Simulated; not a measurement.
# Co2P4S8, r2SCAN: a self-consistent calculation at fixed positions

Program: an electronic-structure code (development build), plane waves with its own PAW datasets. The cell is a known structure type with other elements put in, at an estimated volume. It was generated, and needn't be a real material.

## Input

Lengths are in Å, energies in eV and positions fractional. Keys for the starting density, mixing and convergence are left out.

```yaml
crystal:
  lattice:
    - [0.0, 5.038837, 5.038837]
    - [5.038837, 0.0, 5.038837]
    - [5.038837, 5.038837, 0.0]
  atoms:
    - { symbol: Co, position: [0.0, 0.0, 0.0] }
    - { symbol: Co, position: [0.25, 0.25, 0.25] }
    - { symbol: P, position: [0.625, 0.625, 0.625] }
    - { symbol: P, position: [0.125, 0.625, 0.625] }
    - { symbol: P, position: [0.625, 0.625, 0.125] }
    - { symbol: P, position: [0.625, 0.125, 0.625] }
    - { symbol: S, position: [0.3821, 0.3821, 0.3821] }
    - { symbol: S, position: [0.3963, 0.8679, 0.8679] }
    - { symbol: S, position: [0.3821, 0.3821, 0.8537] }
    - { symbol: S, position: [0.8679, 0.3963, 0.8679] }
    - { symbol: S, position: [0.8537, 0.3821, 0.3821] }
    - { symbol: S, position: [0.8679, 0.8679, 0.8679] }
    - { symbol: S, position: [0.3821, 0.8537, 0.3821] }
    - { symbol: S, position: [0.8679, 0.8679, 0.3963] }
kpoints:
  mp_grid: { grid: [3, 3, 3], shift: [0.0, 0.0, 0.0] }
magnetization:
  spin_polarized: false
scf:
  occupations: { method: fermi_dirac }
  lower_state_search: "off"
hamiltonian:
  pseudopotentials: { kind: paw }
  xc: r2scan
basis:
  ecutwfc: 500
```

## Result

- Free energy: -20543.9522 eV per cell, -1467.4252 eV per atom (its zero depends on the PAW datasets)
- Energy extrapolated to zero smearing: -20543.6909 eV per cell
- Valence electrons: 102
- k-points at the start of the run: 4
- Spin: not polarised

Electrons near each atom are the smooth valence density's integral over a sphere (radii in Å: Co 1.39, P 1.39, S 1.32). The spheres may overlap, only waves up to 11 Å⁻¹ are summed, and the values aren't ionic charges.

| Atom | Electrons |
|---|---|
| Co 1 | 16.58 |
| Co 2 | 16.58 |
| P 3 | 4.40 |
| P 4 | 4.40 |
| P 5 | 4.40 |
| P 6 | 4.40 |
| S 7 | 5.34 |
| S 8 | 5.34 |
| S 9 | 5.34 |
| S 10 | 5.34 |
| S 11 | 5.34 |
| S 12 | 5.34 |
| S 13 | 5.34 |
| S 14 | 5.34 |

Long-wave Fourier components of the smooth valence density, as its integral over the cell times exp(-iG·r), in electrons:

| h k l | d, Å | Re | Im |
|---|---|---|---|
| 0 0 1 | 5.818 | 8.54 | -8.54 |
| 0 1 0 | 5.818 | 8.54 | -8.54 |
| 1 0 0 | 5.818 | 8.54 | -8.54 |
| 1 1 1 | 5.818 | 8.54 | 8.54 |
| 0 1 -1 | 3.563 | 27.3 | 0.00 |
| 1 0 -1 | 3.563 | 27.3 | 0.00 |
| 1 1 2 | 3.563 | 27.3 | 0.00 |
| 1 2 1 | 3.563 | 27.3 | 0.00 |
| 1 -1 0 | 3.563 | 27.3 | 0.00 |
| 2 1 1 | 3.563 | 27.3 | 0.00 |
| 0 1 2 | 3.038 | 14.7 | 14.7 |
| 0 2 1 | 3.038 | 14.7 | 14.7 |
| 1 0 2 | 3.038 | 14.7 | 14.7 |
| 1 1 -1 | 3.038 | 14.7 | -14.7 |

This state isn't known to be the ground state.
